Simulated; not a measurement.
# Si8Ca4Li4, r2SCAN: a self-consistent calculation at fixed positions

Program: an electronic-structure code (development build), plane waves with its own PAW datasets. The cell is a crystal's, with a point defect. It was generated, and needn't be a real material.

## Input

Lengths are in Å, energies in eV and positions fractional. Keys for the starting density, mixing and convergence are left out.

```yaml
crystal:
  lattice:
    - [8.168149, 0.090598, 0.025495]
    - [0.043142, 3.798343, -0.023739]
    - [0.034153, -0.066783, 10.710627]
  atoms:
    - { symbol: Si, position: [0.2167, 0.264155, 0.441292] }
    - { symbol: Si, position: [0.266063, 0.737198, 0.926265] }
    - { symbol: Si, position: [0.755704, 0.25263, 0.060143] }
    - { symbol: Si, position: [0.790883, 0.761229, 0.585944] }
    - { symbol: Ca, position: [0.987131, 0.252856, 0.607248] }
    - { symbol: Li, position: [0.51405, 0.737587, 0.115139] }
    - { symbol: Li, position: [0.490101, 0.223226, 0.886059] }
    - { symbol: Li, position: [0.002599, 0.743972, 0.393201] }
    - { symbol: Si, position: [0.665546, 0.280652, 0.68504] }
    - { symbol: Si, position: [0.841478, 0.746039, 0.167239] }
    - { symbol: Si, position: [0.172828, 0.225298, 0.827245] }
    - { symbol: Si, position: [0.325796, 0.76931, 0.330785] }
    - { symbol: Ca, position: [0.129786, 0.287717, 0.135134] }
    - { symbol: Li, position: [0.378637, 0.790557, 0.633476] }
    - { symbol: Ca, position: [0.628338, 0.268134, 0.36608] }
    - { symbol: Ca, position: [0.868655, 0.744396, 0.86621] }
kpoints:
  mp_grid: { grid: [3, 5, 2], shift: [0.0, 0.5, 0.0] }
magnetization:
  spin_polarized: false
scf:
  occupations: { method: fermi_dirac, width: 0.1054 }
  lower_state_search: "off"
hamiltonian:
  pseudopotentials: { kind: paw }
  xc: r2scan
basis:
  ecutwfc: 500
```

## Result

- Free energy: -13223.7793 eV per cell, -826.4862 eV per atom (its zero depends on the PAW datasets)
- Energy extrapolated to zero smearing: -13223.7051 eV per cell
- Valence electrons: 84
- k-points at the start of the run: 16
- Spin: not polarised

Electrons near each atom are the smooth valence density's integral over a sphere (radii in Å: Si 1.40, Ca 1.40, Li 1.40). The spheres may overlap, only waves up to 11 Å⁻¹ are summed, and the values aren't ionic charges.

| Atom | Electrons |
|---|---|
| Si 1 | 3.40 |
| Si 2 | 3.43 |
| Si 3 | 3.44 |
| Si 4 | 3.59 |
| Ca 5 | 8.91 |
| Li 6 | 2.66 |
| Li 7 | 2.74 |
| Li 8 | 2.84 |
| Si 9 | 3.35 |
| Si 10 | 3.43 |
| Si 11 | 3.46 |
| Si 12 | 3.31 |
| Ca 13 | 8.42 |
| Li 14 | 2.37 |
| Ca 15 | 8.35 |
| Ca 16 | 8.48 |

Long-wave Fourier components of the smooth valence density, as the integral over the cell of the density times exp(-iG·r), in electrons:

| h k l | d, Å | Re | Im |
|---|---|---|---|
| 0 0 1 | 10.710 | -0.57 | 0.24 |
| 1 0 0 | 8.166 | 11.9 | 5.18 |
| 1 0 1 | 6.514 | -2.31 | 3.66 |
| 1 0 -1 | 6.474 | 5.57 | -8.82 |
| 0 0 2 | 5.355 | 0.65 | 0.01 |
| 1 0 2 | 4.492 | -1.00 | -9.79 |
| 1 0 -2 | 4.465 | 4.68 | 8.41 |
| 2 0 0 | 4.083 | 0.46 | -2.91 |
| 2 0 1 | 3.824 | -17.6 | 5.09 |
| 2 0 -1 | 3.807 | 8.36 | 0.07 |
| 0 1 0 | 3.797 | -2.19 | -8.96 |
| 0 1 -1 | 3.593 | 3.47 | 4.48 |
| 0 0 3 | 3.570 | -1.95 | 1.32 |
| 0 1 1 | 3.565 | -4.84 | 8.51 |

This state isn't known to be the ground state.
